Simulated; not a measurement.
# PdCoO2, r2SCAN +U: a self-consistent calculation at fixed positions

Program: an electronic-structure code (development build), plane waves with its own PAW datasets. The cell is strained, with displaced atoms. It was generated, and needn't be a real material.

## Input

Lengths are in Å, energies in eV and positions fractional. Keys for the starting density, mixing and convergence are left out.

```yaml
crystal:
  lattice:
    - [1.436111, 2.529836, -0.013269]
    - [-1.457763, 2.542337, -0.013662]
    - [0.00804, -1.723297, 5.971456]
  atoms:
    - { symbol: Pd, position: [0.916163, 0.054573, 0.954633] }
    - { symbol: Co, position: [0.494064, 0.576684, 0.486447] }
    - { symbol: O, position: [0.141586, 0.188583, 0.328542] }
    - { symbol: O, position: [0.993903, 0.871063, 0.631998] }
kpoints:
  mp_grid: { grid: [7, 7, 3], shift: [0.0, 0.5, 0.0] }
magnetization:
  spin_polarized: true
scf:
  occupations: { method: fermi_dirac, width: 0.0816 }
hamiltonian:
  pseudopotentials: { kind: paw }
  xc: r2scan
  hubbard:
    projectors: all-electron-ortho-atomic
    sites:
      - { species: Co, l: d, u_eff: 5.21 }
      - { species: Pd, l: d, u_eff: 0.74 }
basis:
  ecutwfc: 500
```

## Result

- Free energy: -13249.0656 eV per cell, -3312.2664 eV per atom (its zero depends on the PAW datasets)
- Energy extrapolated to zero smearing: -13249.0594 eV per cell
- Valence electrons: 47
- k-points at the start of the run: 74
- Spin: collinear
- Total spin moment of the cell: about 0.0 μB

Electrons near each atom are the smooth valence density's integral over a sphere (radii in Å: Pd 1.40, Co 1.39, O 0.95). The spheres may overlap, only waves up to 11 Å⁻¹ are summed, and the values aren't ionic charges. The spin moments are the program's own, from other spheres that don't overlap.

| Atom | Electrons | Spin moment, μB |
|---|---|---|
| Pd 1 | 17.21 | -0.01 |
| Co 2 | 18.17 | -0.02 |
| O 3 | 5.73 | 0.02 |
| O 4 | 5.92 | -0.01 |

Long-wave Fourier components of the smooth valence density, as its integral over the cell times exp(-iG·r), in electrons:

| h k l | d, Å | Re | Im |
|---|---|---|---|
| 0 0 1 | 5.962 | -6.50 | 2.33 |
| 0 0 2 | 2.981 | 19.1 | 7.69 |
| 1 1 -1 | 2.515 | 4.38 | 0.76 |
| 0 1 0 | 2.496 | 3.38 | 1.15 |
| 1 0 0 | 2.478 | 3.50 | 1.60 |
| 1 1 0 | 2.433 | 20.0 | -3.49 |
| 0 1 -1 | 2.432 | 19.6 | -12.4 |
| 1 0 -1 | 2.415 | 19.1 | 2.28 |
| 1 1 -2 | 2.216 | 12.0 | -4.13 |
| 0 1 1 | 2.192 | 11.1 | -4.03 |
| 1 0 1 | 2.180 | 10.2 | 9.12 |
| 0 1 -2 | 2.067 | -8.62 | 2.39 |
| 1 1 1 | 2.058 | -7.07 | 9.54 |
| 1 0 -2 | 2.057 | -5.33 | 3.78 |

This state isn't known to be the ground state.
